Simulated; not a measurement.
# Si2Se2Zr2, r2SCAN: a self-consistent calculation at fixed positions

Program: an electronic-structure code (development build), plane waves with its own PAW datasets. The cell is strained, with displaced atoms. It was generated, and needn't be a real material.

## Input

Lengths are in Å, energies in eV and positions fractional. Keys for the starting density, mixing and convergence are left out.

```yaml
crystal:
  lattice:
    - [3.690554, -0.002062, 0.010982]
    - [-0.002062, 3.705693, -0.021689]
    - [0.025335, -0.050033, 8.497832]
  atoms:
    - { symbol: Si, position: [0.017664, 0.006401, 0.9994] }
    - { symbol: Si, position: [0.523324, 0.500224, 0.992528] }
    - { symbol: Se, position: [0.506731, 0.018873, 0.62758] }
    - { symbol: Se, position: [0.993981, 0.486211, 0.388745] }
    - { symbol: Zr, position: [0.520731, 0.978738, 0.261856] }
    - { symbol: Zr, position: [0.045198, 0.482189, 0.743292] }
kpoints:
  mp_grid: { grid: [5, 5, 2], shift: [0.0, 0.0, 0.0] }
magnetization:
  spin_polarized: false
scf:
  occupations: { method: fermi_dirac, width: 0.0184 }
  lower_state_search: "off"
hamiltonian:
  pseudopotentials: { kind: paw }
  xc: r2scan
basis:
  ecutwfc: 500
```

## Result

- Free energy: -20631.2370 eV per cell, -3438.5395 eV per atom (its zero depends on the PAW datasets)
- Energy extrapolated to zero smearing: -20631.2350 eV per cell
- Valence electrons: 64
- k-points at the start of the run: 26
- Spin: not polarised

Electrons near each atom are the smooth valence density's integral over a sphere (radii in Å: Si 1.40, Se 1.40, Zr 1.40). The spheres may overlap, only waves up to 11 Å⁻¹ are summed, and the values aren't ionic charges.

| Atom | Electrons |
|---|---|
| Si 1 | 3.42 |
| Si 2 | 3.42 |
| Se 3 | 15.24 |
| Se 4 | 15.20 |
| Zr 5 | 9.90 |
| Zr 6 | 10.02 |

Long-wave Fourier components of the smooth valence density, as the integral over the cell of the density times exp(-iG·r), in electrons:

| h k l | d, Å | Re | Im |
|---|---|---|---|
| 0 0 1 | 8.497 | -16.5 | 1.34 |
| 0 0 2 | 4.249 | -9.99 | 0.55 |
| 0 1 0 | 3.705 | -0.09 | -2.44 |
| 1 0 0 | 3.691 | -0.19 | -0.06 |
| 0 1 -1 | 3.411 | -1.40 | -0.89 |
| 1 0 1 | 3.392 | 2.12 | -3.66 |
| 0 1 1 | 3.382 | 2.63 | 4.27 |
| 1 0 -1 | 3.378 | -3.27 | 2.43 |
| 0 0 3 | 2.832 | 16.4 | -1.99 |
| 0 1 -2 | 2.809 | -1.55 | 19.3 |
| 1 0 2 | 2.794 | 2.05 | 20.4 |
| 1 0 -2 | 2.778 | 2.43 | -18.5 |
| 0 1 2 | 2.776 | -2.53 | -19.6 |
| 1 -1 0 | 2.616 | -27.7 | 2.79 |

This state isn't known to be the ground state.
